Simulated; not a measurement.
# RbPdO3, r2SCAN: a self-consistent calculation at fixed positions

Program: an electronic-structure code (development build), plane waves with its own PAW datasets. The cell is a known structure type with other elements put in, then strained and with its atoms displaced. It was generated, and needn't be a real material.

## Input

Lengths are in Å, energies in eV and positions fractional. Keys for the starting density, mixing and convergence are left out.

```yaml
crystal:
  lattice:
    - [4.210648, -0.004103, -0.001352]
    - [-0.004103, 4.19465, -0.007739]
    - [-0.001352, -0.007739, 4.177142]
  atoms:
    - { symbol: Rb, position: [0.973229, 0.052047, 0.036129] }
    - { symbol: Pd, position: [0.442002, 0.477892, 0.462128] }
    - { symbol: O, position: [0.512679, 0.510395, 0.980461] }
    - { symbol: O, position: [0.007557, 0.531053, 0.474961] }
    - { symbol: O, position: [0.483478, 0.049872, 0.519015] }
kpoints:
  mp_grid: { grid: [4, 4, 4], shift: [0.0, 0.0, 0.5] }
magnetization:
  spin_polarized: false
scf:
  occupations: { method: fermi_dirac }
  lower_state_search: "off"
hamiltonian:
  pseudopotentials: { kind: paw }
  xc: r2scan
basis:
  ecutwfc: 500
```

## Result

- Free energy: -11963.5342 eV per cell, -2392.7068 eV per atom (its zero depends on the PAW datasets)
- Energy extrapolated to zero smearing: -11963.4379 eV per cell
- Valence electrons: 45
- k-points at the start of the run: 32
- Spin: not polarised

Electrons near each atom are the smooth valence density's integral over a sphere (radii in Å: Rb 1.40, Pd 1.40, O 0.95). The spheres may overlap, only waves up to 11 Å⁻¹ are summed, and the values aren't ionic charges.

| Atom | Electrons |
|---|---|
| Rb 1 | 7.52 |
| Pd 2 | 17.66 |
| O 3 | 5.49 |
| O 4 | 5.57 |
| O 5 | 5.58 |

Long-wave Fourier components of the smooth valence density, as its integral over the cell times exp(-iG·r), in electrons:

| h k l | d, Å | Re | Im |
|---|---|---|---|
| 1 0 0 | 4.211 | -12.3 | -4.34 |
| 0 1 0 | 4.195 | -13.5 | -4.06 |
| 0 0 1 | 4.177 | -12.8 | -4.12 |
| 1 -1 0 | 2.975 | 10.6 | 1.97 |
| 1 1 0 | 2.969 | 9.65 | 6.18 |
| 1 0 -1 | 2.966 | 10.6 | 5.79 |
| 0 1 -1 | 2.965 | 10.8 | -1.35 |
| 1 0 1 | 2.965 | 8.93 | 5.43 |
| 0 1 1 | 2.954 | 9.88 | 3.45 |
| 1 -1 1 | 2.425 | 5.26 | -0.85 |
| 1 1 -1 | 2.423 | 4.61 | -5.12 |
| 1 -1 -1 | 2.421 | 3.42 | 3.45 |
| 1 1 1 | 2.416 | 6.76 | -9.10 |
| 2 0 0 | 2.105 | 17.3 | 5.82 |

This state isn't known to be the ground state.
